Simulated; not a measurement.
# O7Zn2V2, r2SCAN: a self-consistent calculation at fixed positions

Program: an electronic-structure code (development build), plane waves with its own PAW datasets. The cell is strained, with displaced atoms. It was generated, and needn't be a real material.

## Input

Lengths are in Å, energies in eV and positions fractional. Keys for the starting density, mixing and convergence are left out.

```yaml
crystal:
  lattice:
    - [3.38185924, 4.16067916, -0.08999554]
    - [3.47249979, -4.23513428, 0.07043172]
    - [1.57358368, 0.07389622, -4.83472196]
  atoms:
    - { symbol: O, position: [0.43156911, 0.40201829, 0.80104726] }
    - { symbol: O, position: [0.59175051, 0.57775337, 0.23182853] }
    - { symbol: O, position: [0.3494936, 0.07221404, 0.26329552] }
    - { symbol: O, position: [0.92493042, 0.64025661, 0.71349251] }
    - { symbol: O, position: [0.63781039, 0.95623361, 0.69562923] }
    - { symbol: O, position: [0.06378338, 0.36594641, 0.29275564] }
    - { symbol: Zn, position: [0.32760921, 0.68363418, 0.50081351] }
    - { symbol: Zn, position: [0.70915118, 0.30656846, 0.49576495] }
    - { symbol: V, position: [0.22675138, 0.24194657, 0.08826879] }
    - { symbol: V, position: [0.79150225, 0.79163548, 0.88906391] }
    - { symbol: O, position: [0.99930335, 0.98648205, 0.01947856] }
kpoints:
  mp_grid: { grid: [4, 4, 4], shift: [0.5, 0.5, 0.5] }
magnetization:
  spin_polarized: false
scf:
  occupations: { method: cold, width: 0.0707 }
  lower_state_search: "off"
hamiltonian:
  pseudopotentials: { kind: paw }
  xc: r2scan
basis:
  ecutwfc: 500
```

## Result

- Free energy: -16468.3948 eV per cell, -1497.1268 eV per atom (its zero depends on the PAW datasets)
- Energy extrapolated to zero smearing: -16468.3948 eV per cell
- Valence electrons: 92
- k-points at the start of the run: 32
- Spin: not polarised

Electrons near each atom are the smooth valence density's integral over a sphere (radii in Å: O 0.95, Zn 1.40, V 1.40). The spheres may overlap, only waves up to 11 Å⁻¹ are summed, and the values aren't ionic charges.

| Atom | Electrons |
|---|---|
| O 1 | 5.88 |
| O 2 | 5.71 |
| O 3 | 5.94 |
| O 4 | 6.01 |
| O 5 | 5.79 |
| O 6 | 5.98 |
| Zn 7 | 11.07 |
| Zn 8 | 11.58 |
| V 9 | 16.54 |
| V 10 | 15.48 |
| O 11 | 5.83 |

Long-wave Fourier components of the smooth valence density, as the integral over the cell of the density times exp(-iG·r), in electrons:

| h k l | d, Å | Re | Im |
|---|---|---|---|
| 0 1 0 | 5.226 | -5.18 | -1.55 |
| 1 0 0 | 5.064 | -4.11 | 1.45 |
| 0 0 1 | 4.828 | -0.46 | -0.30 |
| 1 -1 0 | 4.195 | 15.6 | 0.59 |
| 1 0 1 | 4.079 | -5.84 | -3.34 |
| 0 1 1 | 4.032 | -4.82 | 0.36 |
| 1 1 0 | 3.255 | -5.92 | 1.79 |
| 1 -1 1 | 3.228 | 34.9 | -3.36 |
| 1 1 1 | 3.203 | -40.5 | 3.26 |
| 0 1 -1 | 3.201 | 26.4 | -2.49 |
| 1 -1 -1 | 3.108 | 32.7 | -2.76 |
| 1 0 -1 | 3.106 | 26.5 | -2.54 |
| 0 2 0 | 2.613 | -12.4 | 2.38 |
| 1 -2 0 | 2.600 | 8.92 | -1.80 |

This state isn't known to be the ground state.
